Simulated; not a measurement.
# O5Ba2YRu, r2SCAN +U: a self-consistent calculation at fixed positions

Program: an electronic-structure code (development build), plane waves with its own PAW datasets. The cell is a crystal's, with a point defect. It was generated, and needn't be a real material.

## Input

Lengths are in Å, energies in eV and positions fractional. Keys for the starting density, mixing and convergence are left out.

```yaml
crystal:
  lattice:
    - [0.004984, 4.003853, 4.047946]
    - [4.125367, -0.0685, 4.121431]
    - [4.177556, 4.129526, -0.120688]
  symmetry: { detect: false, time_reversal: true }
  atoms:
    - { symbol: O, position: [0.737187, 0.267362, 0.26956] }
    - { symbol: O, position: [0.27557, 0.745271, 0.257668] }
    - { symbol: O, position: [0.712642, 0.293156, 0.710394] }
    - { symbol: O, position: [0.266906, 0.269338, 0.701716] }
    - { symbol: O, position: [0.736515, 0.707181, 0.276681] }
    - { symbol: Ba, position: [0.247992, 0.25101, 0.234222] }
    - { symbol: Ba, position: [0.76707, 0.76456, 0.739036] }
    - { symbol: "Y", position: [0.008873, 0.003789, 0.017611] }
    - { symbol: Ru, position: [0.511163, 0.456224, 0.493405], spin: 2.0 }
kpoints:
  mp_grid: { grid: [4, 4, 4], shift: [0.0, 0.5, 0.0] }
magnetization:
  spin_polarized: true
scf:
  occupations: { method: fermi_dirac }
  lower_state_search: "off"
hamiltonian:
  pseudopotentials: { kind: paw }
  xc: r2scan
  hubbard:
    projectors: all-electron-ortho-atomic
    sites:
      - { l: p, u_eff: 0.0, site: 0 }
      - { l: p, u_eff: 0.0, site: 1 }
      - { l: p, u_eff: 0.0, site: 2 }
      - { l: p, u_eff: 0.0, site: 3 }
      - { l: p, u_eff: 0.0, site: 4 }
      - { l: d, u_eff: 1.84, site: 8 }
    v: [{ species: [Ru, O], l: [d, p], v: 1.33, r_cut: 2.065 }]
basis:
  ecutwfc: 500
```

## Result

- Free energy: -24529.0784 eV per cell, -2725.4532 eV per atom (its zero depends on the PAW datasets)
- Energy extrapolated to zero smearing: -24529.0659 eV per cell
- Valence electrons: 77
- k-points at the start of the run: 32
- Spin: collinear
- Total spin moment of the cell: about 2.8 μB

Electrons near each atom are the smooth valence density's integral over a sphere (radii in Å: O 0.95, Ba 1.40, Y 1.40, Ru 1.40). The spheres may overlap, only waves up to 11 Å⁻¹ are summed, and the values aren't ionic charges. The spin moments are the program's own, from other spheres that don't overlap.

| Atom | Electrons | Spin moment, μB |
|---|---|---|
| O 1 | 5.92 | 0.09 |
| O 2 | 5.78 | 0.08 |
| O 3 | 5.84 | 0.18 |
| O 4 | 5.85 | 0.10 |
| O 5 | 5.71 | 0.04 |
| Ba 6 | 7.40 | 0.03 |
| Ba 7 | 7.39 | 0.04 |
| Y 8 | 9.19 | 0.04 |
| Ru 9 | 17.02 | 0.91 |

Long-wave Fourier components of the smooth valence density, as its integral over the cell times exp(-iG·r), in electrons:

| h k l | d, Å | Re | Im |
|---|---|---|---|
| 0 0 1 | 4.885 | -9.63 | -7.24 |
| 0 1 0 | 4.804 | -8.23 | -8.86 |
| 1 1 1 | 4.698 | -9.61 | -9.89 |
| 1 0 0 | 4.690 | -7.73 | 5.74 |
| 0 1 1 | 4.149 | 23.3 | 4.78 |
| 1 1 0 | 4.141 | 13.5 | 1.19 |
| 1 0 1 | 4.097 | 14.0 | -2.90 |
| 0 1 -1 | 2.984 | 8.83 | 3.67 |
| 1 0 -1 | 2.947 | 17.0 | -2.36 |
| 1 1 2 | 2.935 | 16.2 | 3.49 |
| 1 2 1 | 2.915 | 15.3 | 1.48 |
| 1 -1 0 | 2.896 | 16.2 | -6.13 |
| 2 1 1 | 2.847 | 7.50 | -1.80 |
| 1 1 -1 | 2.539 | -0.39 | 2.82 |

This state isn't known to be the ground state.
